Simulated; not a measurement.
# Ni4Mn2Sb2, a composed functional: a self-consistent calculation at fixed positions

Program: an electronic-structure code (development build), plane waves with its own PAW datasets. The cell is strained, with displaced atoms. It was generated, and needn't be a real material.

## Input

Lengths are in Å, energies in eV and positions fractional. Keys for the starting density, mixing and convergence are left out.

```yaml
crystal:
  lattice:
    - [-2.92222, 0.00548, 2.982636]
    - [2.944507, 0.010826, 3.004923]
    - [0.005346, 5.985633, 0.016306]
  atoms:
    - { symbol: Ni, position: [0.017666, 0.47028, 0.23863] }
    - { symbol: Ni, position: [0.495156, 0.01956, 0.746295] }
    - { symbol: Ni, position: [0.991728, 0.510424, 0.757371] }
    - { symbol: Ni, position: [0.453575, 0.002159, 0.255366] }
    - { symbol: Mn, position: [0.992809, 0.999622, 0.519084] }
    - { symbol: Mn, position: [0.513831, 0.48745, 0.000367] }
    - { symbol: Sb, position: [0.008391, 0.002283, 0.986454] }
    - { symbol: Sb, position: [0.481624, 0.537962, 0.518684] }
kpoints:
  mp_grid: { grid: [3, 3, 2], shift: [0, 0, 0] }
magnetization:
  spin_polarized: false
scf:
  occupations: { method: gaussian, width: 0.03 }
hamiltonian:
  pseudopotentials: { kind: paw }
  xc:
    exchange: pbe
    correlation: pbe
    exx: { coeff: 0.102, omega: 0.339 }
basis:
  ecutwfc: 420
```

## Result

The hybrid ran on the mesh above. Its free energy and density were then corrected to a 4×4×3 mesh, by adding the change that a PBE run showed between the two meshes.

- Free energy: -44120.8873 eV per cell, -5515.1109 eV per atom (its zero depends on the PAW datasets)
- Valence electrons: 132
- k-points at the start of the run: 10
- Spin: not polarised

Electrons near each atom are the smooth valence density's integral over a sphere (radii in Å: Ni 1.38, Mn 1.40, Sb 1.40). The spheres may overlap, only waves up to 11 Å⁻¹ are summed, and the values aren't ionic charges.

| Atom | Electrons |
|---|---|
| Ni 1 | 17.91 |
| Ni 2 | 18.16 |
| Ni 3 | 18.16 |
| Ni 4 | 17.94 |
| Mn 5 | 14.70 |
| Mn 6 | 14.69 |
| Sb 7 | 13.49 |
| Sb 8 | 13.45 |

Long-wave Fourier components of the smooth valence density, as the integral over the cell of the density times exp(-iG·r), in electrons:

| h k l | d, Å | Re | Im |
|---|---|---|---|
| 0 0 1 | 5.986 | 1.15 | 4.21 |
| 0 1 0 | 4.206 | 0.55 | -2.45 |
| 1 0 0 | 4.175 | 0.64 | -6.09 |
| 0 1 1 | 3.450 | -8.02 | -2.74 |
| 0 1 -1 | 3.433 | -3.37 | -4.23 |
| 1 0 1 | 3.428 | -6.43 | 1.71 |
| 1 0 -1 | 3.420 | 5.49 | 0.61 |
| 1 1 0 | 2.994 | -15.6 | -4.64 |
| 0 0 2 | 2.993 | -16.6 | -3.53 |
| 1 -1 0 | 2.933 | -15.4 | -2.36 |
| 1 1 1 | 2.683 | -6.46 | 2.18 |
| 1 1 -1 | 2.672 | 5.15 | -2.29 |
| 1 -1 -1 | 2.636 | -3.32 | -6.35 |
| 1 -1 1 | 2.632 | 2.71 | -2.92 |

This state isn't known to be the ground state. Spin polarisation was switched off, and a magnetic state may lie much lower.
